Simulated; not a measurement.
# CeIn, PBE: a self-consistent calculation at fixed positions

Program: an electronic-structure code (development build), plane waves with its own PAW datasets. The cell is a known structure type with other elements put in, at an estimated volume. It was generated, and needn't be a real material.

## Input

Lengths are in Å, energies in eV and positions fractional. Keys for the starting density, mixing and convergence are left out.

```yaml
crystal:
  lattice:
    - [0.0, 3.131114, 3.131114]
    - [3.131114, 0.0, 3.131114]
    - [3.131114, 3.131114, 0.0]
  atoms:
    - { symbol: Ce, position: [0.0, 0.0, 0.0] }
    - { symbol: In, position: [0.5, 0.5, 0.5] }
kpoints:
  mp_grid: { grid: [5, 5, 5], shift: [0.0, 0.0, 0.0] }
magnetization:
  spin_polarized: false
scf:
  occupations: { method: methfessel_paxton, width: 0.1492 }
  lower_state_search: "off"
hamiltonian:
  pseudopotentials: { kind: paw }
  xc: pbe
basis:
  ecutwfc: 420
```

## Result

- Free energy: -12173.1934 eV per cell, -6086.5967 eV per atom (its zero depends on the PAW datasets)
- Energy extrapolated to zero smearing: -12173.1998 eV per cell
- Valence electrons: 25
- k-points at the start of the run: 10
- Spin: not polarised

Electrons near each atom are the smooth valence density's integral over a sphere (radii in Å: Ce 1.40, In 1.40). The spheres may overlap, only waves up to 11 Å⁻¹ are summed, and the values aren't ionic charges.

| Atom | Electrons |
|---|---|
| Ce 1 | 9.29 |
| In 2 | 11.62 |

Long-wave Fourier components of the smooth valence density, as its integral over the cell times exp(-iG·r), in electrons:

| h k l | d, Å | Re | Im |
|---|---|---|---|
| 0 1 0 | 3.615 | -2.83 | 0.00 |
| 1 0 0 | 3.615 | -2.83 | 0.00 |
| 0 0 1 | 3.615 | -2.83 | 0.00 |
| 1 1 1 | 3.615 | -2.83 | 0.00 |
| 1 1 0 | 3.131 | 12.6 | 0.00 |
| 0 1 1 | 3.131 | 12.6 | 0.00 |
| 1 0 1 | 3.131 | 12.6 | 0.00 |
| 1 -1 0 | 2.214 | 7.68 | 0.00 |
| 0 1 -1 | 2.214 | 7.68 | 0.00 |
| 1 0 -1 | 2.214 | 7.68 | 0.00 |
| 1 2 1 | 2.214 | 7.68 | 0.00 |
| 2 1 1 | 2.214 | 7.68 | 0.00 |
| 1 1 2 | 2.214 | 7.68 | 0.00 |
| 1 2 0 | 1.888 | -3.13 | 0.00 |

This state isn't known to be the ground state.
